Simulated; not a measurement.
# CrF6Cs2, a composed functional: a self-consistent calculation at fixed positions

Program: an electronic-structure code (development build), plane waves with its own PAW datasets. The cell is a crystal's, with a point defect. It was generated, and needn't be a real material.

## Input

Lengths are in Å, energies in eV and positions fractional. Keys for the starting density, mixing and convergence are left out.

```yaml
crystal:
  lattice:
    - [0.076355, 4.318942, 4.484741]
    - [4.535116, -0.049172, 4.610268]
    - [4.437441, 4.346794, 0.048503]
  atoms:
    - { symbol: Cr, position: [0.994414, 0.003364, 0.999532] }
    - { symbol: F, position: [0.782305, 0.223951, 0.204853] }
    - { symbol: F, position: [0.227942, 0.782962, 0.209176] }
    - { symbol: F, position: [0.21901, 0.78164, 0.782744] }
    - { symbol: F, position: [0.793805, 0.211742, 0.777143] }
    - { symbol: F, position: [0.209542, 0.217544, 0.791404] }
    - { symbol: F, position: [0.793114, 0.777523, 0.2162] }
    - { symbol: Cs, position: [0.24921, 0.26437, 0.251081] }
    - { symbol: Cs, position: [0.742818, 0.752792, 0.746525] }
kpoints:
  mp_grid: { grid: [4, 4, 4], shift: [0.0, 0.5, 0.0] }
magnetization:
  spin_polarized: false
scf:
  occupations: { method: gaussian, width: 0.08 }
  lower_state_search: "off"
hamiltonian:
  pseudopotentials: { kind: paw }
  xc: { exchange: { b88: 0.31, slater: 0.69 }, correlation: pbe }
basis:
  ecutwfc: 420
```

## Result

- Free energy: -19124.1416 eV per cell, -2124.9046 eV per atom (its zero depends on the PAW datasets)
- Energy extrapolated to zero smearing: -19124.0845 eV per cell
- Valence electrons: 74
- k-points at the start of the run: 32
- Spin: not polarised

Electrons near each atom are the smooth valence density's integral over a sphere (radii in Å: Cr 1.40, F 0.96, Cs 1.40). The spheres may overlap, only waves up to 11 Å⁻¹ are summed, and the values aren't ionic charges.

| Atom | Electrons |
|---|---|
| Cr 1 | 14.29 |
| F 2 | 6.64 |
| F 3 | 6.63 |
| F 4 | 6.62 |
| F 5 | 6.65 |
| F 6 | 6.63 |
| F 7 | 6.63 |
| Cs 8 | 6.67 |
| Cs 9 | 6.67 |

Long-wave Fourier components of the smooth valence density, as its integral over the cell times exp(-iG·r), in electrons:

| h k l | d, Å | Re | Im |
|---|---|---|---|
| 0 1 0 | 5.231 | 18.9 | -0.13 |
| 1 1 1 | 5.154 | 20.7 | 0.14 |
| 0 0 1 | 5.084 | 20.3 | 0.20 |
| 1 0 0 | 5.042 | 19.9 | 0.12 |
| 1 1 0 | 4.520 | 14.4 | -0.55 |
| 0 1 1 | 4.446 | 14.3 | 0.69 |
| 1 0 1 | 4.357 | 14.4 | 0.40 |
| 1 2 1 | 3.233 | 6.85 | -0.45 |
| 0 1 -1 | 3.164 | 6.85 | -1.40 |
| 1 -1 0 | 3.119 | 6.45 | 1.48 |
| 2 1 1 | 3.110 | 6.76 | 1.68 |
| 1 0 -1 | 3.110 | 6.98 | -0.55 |
| 1 1 2 | 3.105 | 6.75 | -1.26 |
| 1 2 0 | 2.756 | 7.00 | -0.38 |

This state isn't known to be the ground state.
